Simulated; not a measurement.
# Bi2Pr6, PBE: a self-consistent calculation at fixed positions

Program: an electronic-structure code (development build), plane waves with its own PAW datasets. The cell is a known structure type with other elements put in, then strained and with its atoms displaced. It was generated, and needn't be a real material.

## Input

Lengths are in Å, energies in eV and positions fractional. Keys for the starting density, mixing and convergence are left out.

```yaml
crystal:
  lattice:
    - [5.849698, -0.004398, 0.028647]
    - [-2.928658, 4.938256, -0.02804]
    - [0.050799, -0.028087, 10.210926]
  atoms:
    - { symbol: Bi, position: [0.39957, 0.699281, 0.227797] }
    - { symbol: Bi, position: [0.650952, 0.346596, 0.756996] }
    - { symbol: Pr, position: [0.077918, 0.969151, 0.260907] }
    - { symbol: Pr, position: [0.03859, 0.076377, 0.745144] }
    - { symbol: Pr, position: [0.313866, 0.586765, 0.574601] }
    - { symbol: Pr, position: [0.642146, 0.399257, 0.056167] }
    - { symbol: Pr, position: [0.313354, 0.705432, 0.891367] }
    - { symbol: Pr, position: [0.637104, 0.314378, 0.37317] }
kpoints:
  mp_grid: { grid: [4, 4, 2], shift: [0.0, 0.0, 0.5] }
magnetization:
  spin_polarized: false
scf:
  occupations: { method: fermi_dirac }
  lower_state_search: "off"
hamiltonian:
  pseudopotentials: { kind: paw }
  xc: pbe
basis:
  ecutwfc: 420
```

## Result

- Free energy: -66397.6329 eV per cell, -8299.7041 eV per atom (its zero depends on the PAW datasets)
- Energy extrapolated to zero smearing: -66396.2747 eV per cell
- Valence electrons: 108
- k-points at the start of the run: 16
- Spin: not polarised

Electrons near each atom are the smooth valence density's integral over a sphere (radii in Å: Bi 1.40, Pr 1.40). The spheres may overlap, only waves up to 11 Å⁻¹ are summed, and the values aren't ionic charges.

| Atom | Electrons |
|---|---|
| Bi 1 | 12.96 |
| Bi 2 | 12.96 |
| Pr 3 | 10.50 |
| Pr 4 | 10.48 |
| Pr 5 | 10.46 |
| Pr 6 | 10.49 |
| Pr 7 | 10.47 |
| Pr 8 | 10.50 |

Long-wave Fourier components of the smooth valence density, as its integral over the cell times exp(-iG·r), in electrons:

| h k l | d, Å | Re | Im |
|---|---|---|---|
| 0 0 1 | 10.210 | 2.87 | 0.40 |
| 0 0 2 | 5.105 | -27.4 | 3.40 |
| 1 -1 0 | 5.036 | -3.37 | -6.29 |
| 1 0 0 | 5.029 | -18.2 | -7.00 |
| 0 1 0 | 4.936 | -14.5 | -1.34 |
| 1 -1 1 | 4.537 | -5.03 | -5.65 |
| 1 0 1 | 4.522 | -4.86 | 8.05 |
| 1 0 -1 | 4.501 | -1.25 | -3.00 |
| 1 -1 -1 | 4.496 | 0.08 | -3.89 |
| 0 1 -1 | 4.454 | -11.4 | 7.96 |
| 0 1 1 | 4.434 | 9.42 | 0.56 |
| 1 -1 2 | 3.606 | -0.33 | -4.13 |
| 1 0 2 | 3.593 | -7.69 | 1.53 |
| 1 0 -2 | 3.573 | -2.73 | 1.81 |

This state isn't known to be the ground state.
